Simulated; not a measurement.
# MgSe, a composed functional: a self-consistent calculation at fixed positions

Program: an electronic-structure code (development build), plane waves with its own PAW datasets. The cell matches entry 9008673 of the Crystallography Open Database, at 0.972 times its volume per atom.

## Input

Lengths are in Å, energies in eV and positions fractional. Keys for the starting density, mixing and convergence are left out.

```yaml
crystal:
  lattice:
    - [0.0, 2.699399, 2.699399]
    - [2.699399, 0.0, 2.699399]
    - [2.699399, 2.699399, 0.0]
  atoms:
    - { symbol: Mg, position: [0.0, 0.0, 0.0] }
    - { symbol: Se, position: [0.5, 0.5, 0.5] }
kpoints:
  mp_grid: { grid: [6, 6, 6], shift: [0.0, 0.0, 0.0] }
magnetization:
  spin_polarized: false
scf:
  occupations: { method: gaussian, width: 0.0289 }
  lower_state_search: "off"
hamiltonian:
  pseudopotentials: { kind: paw }
  xc: { exchange: rpw86, correlation: vwn5 }
basis:
  ecutwfc: 420
```

## Result

- Free energy: -7489.8152 eV per cell, -3744.9076 eV per atom (its zero depends on the PAW datasets)
- Energy extrapolated to zero smearing: -7489.8152 eV per cell
- Valence electrons: 26
- k-points at the start of the run: 16
- Spin: not polarised

Electrons near each atom are the smooth valence density's integral over a sphere (radii in Å: Mg 1.40, Se 1.40). The spheres may overlap, only waves up to 11 Å⁻¹ are summed, and the values aren't ionic charges.

| Atom | Electrons |
|---|---|
| Mg 1 | 8.98 |
| Se 2 | 15.34 |

Long-wave Fourier components of the smooth valence density, as its integral over the cell times exp(-iG·r), in electrons:

| h k l | d, Å | Re | Im |
|---|---|---|---|
| 0 0 1 | 3.117 | -4.12 | 0.00 |
| 0 1 0 | 3.117 | -4.12 | 0.00 |
| 1 0 0 | 3.117 | -4.12 | 0.00 |
| 1 1 1 | 3.117 | -4.12 | 0.00 |
| 0 1 1 | 2.699 | 17.0 | 0.00 |
| 1 0 1 | 2.699 | 17.0 | 0.00 |
| 1 1 0 | 2.699 | 17.0 | 0.00 |
| 0 1 -1 | 1.909 | 13.0 | 0.00 |
| 1 0 -1 | 1.909 | 13.0 | 0.00 |
| 1 1 2 | 1.909 | 13.0 | 0.00 |
| 1 2 1 | 1.909 | 13.0 | 0.00 |
| 1 -1 0 | 1.909 | 13.0 | 0.00 |
| 2 1 1 | 1.909 | 13.0 | 0.00 |
| 0 1 2 | 1.628 | -1.19 | 0.00 |

This state isn't known to be the ground state.
